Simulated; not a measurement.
# Th2Te2, r2SCAN: a self-consistent calculation at fixed positions

Program: an electronic-structure code (development build), plane waves with its own PAW datasets. The cell is strained, with displaced atoms. It was generated, and needn't be a real material.

## Input

Lengths are in Å, energies in eV and positions fractional. Keys for the starting density, mixing and convergence are left out.

```yaml
crystal:
  lattice:
    - [7.857591, -0.131973, -0.068453]
    - [-0.065987, 3.94818, -0.045417]
    - [-0.034226, -0.045417, 4.017857]
  atoms:
    - { symbol: Th, position: [0.240025, 0.508118, 0.489249] }
    - { symbol: Th, position: [0.745561, 0.500054, 0.480465] }
    - { symbol: Te, position: [0.012574, 0.008692, 0.995753] }
    - { symbol: Te, position: [0.507599, 0.005943, 0.995894] }
kpoints:
  mp_grid: { grid: [3, 5, 5], shift: [0.0, 0.5, 0.0] }
magnetization:
  spin_polarized: false
scf:
  occupations: { method: fermi_dirac }
  lower_state_search: "off"
hamiltonian:
  pseudopotentials: { kind: paw }
  xc: r2scan
basis:
  ecutwfc: 500
```

## Result

- Free energy: -40483.5122 eV per cell, -10120.8780 eV per atom (its zero depends on the PAW datasets)
- Energy extrapolated to zero smearing: -40483.4845 eV per cell
- Valence electrons: 56
- k-points at the start of the run: 38
- Spin: not polarised

Electrons near each atom are the smooth valence density's integral over a sphere (radii in Å: Th 1.40, Te 1.40). The spheres may overlap, only waves up to 11 Å⁻¹ are summed, and the values aren't ionic charges.

| Atom | Electrons |
|---|---|
| Th 1 | 8.47 |
| Th 2 | 8.46 |
| Te 3 | 14.22 |
| Te 4 | 14.20 |

Long-wave Fourier components of the smooth valence density, as its integral over the cell times exp(-iG·r), in electrons:

| h k l | d, Å | Re | Im |
|---|---|---|---|
| 1 0 0 | 7.853 | 0.32 | -0.44 |
| 0 0 1 | 4.017 | 11.3 | -0.56 |
| 0 1 0 | 3.946 | 11.1 | -0.76 |
| 2 0 0 | 3.927 | 11.1 | -4.03 |
| 1 0 -1 | 3.602 | -0.51 | -0.32 |
| 1 -1 0 | 3.575 | -0.46 | -0.18 |
| 1 0 1 | 3.550 | 0.08 | -0.30 |
| 1 1 0 | 3.479 | 0.01 | -0.51 |
| 0 1 -1 | 2.848 | 24.5 | -2.09 |
| 2 0 -1 | 2.833 | 24.1 | -2.74 |
| 2 -1 0 | 2.832 | 24.3 | -0.67 |
| 2 0 1 | 2.783 | 23.5 | -0.60 |
| 0 1 1 | 2.783 | 23.7 | 0.10 |
| 2 1 0 | 2.737 | 23.0 | -2.57 |

This state isn't known to be the ground state.
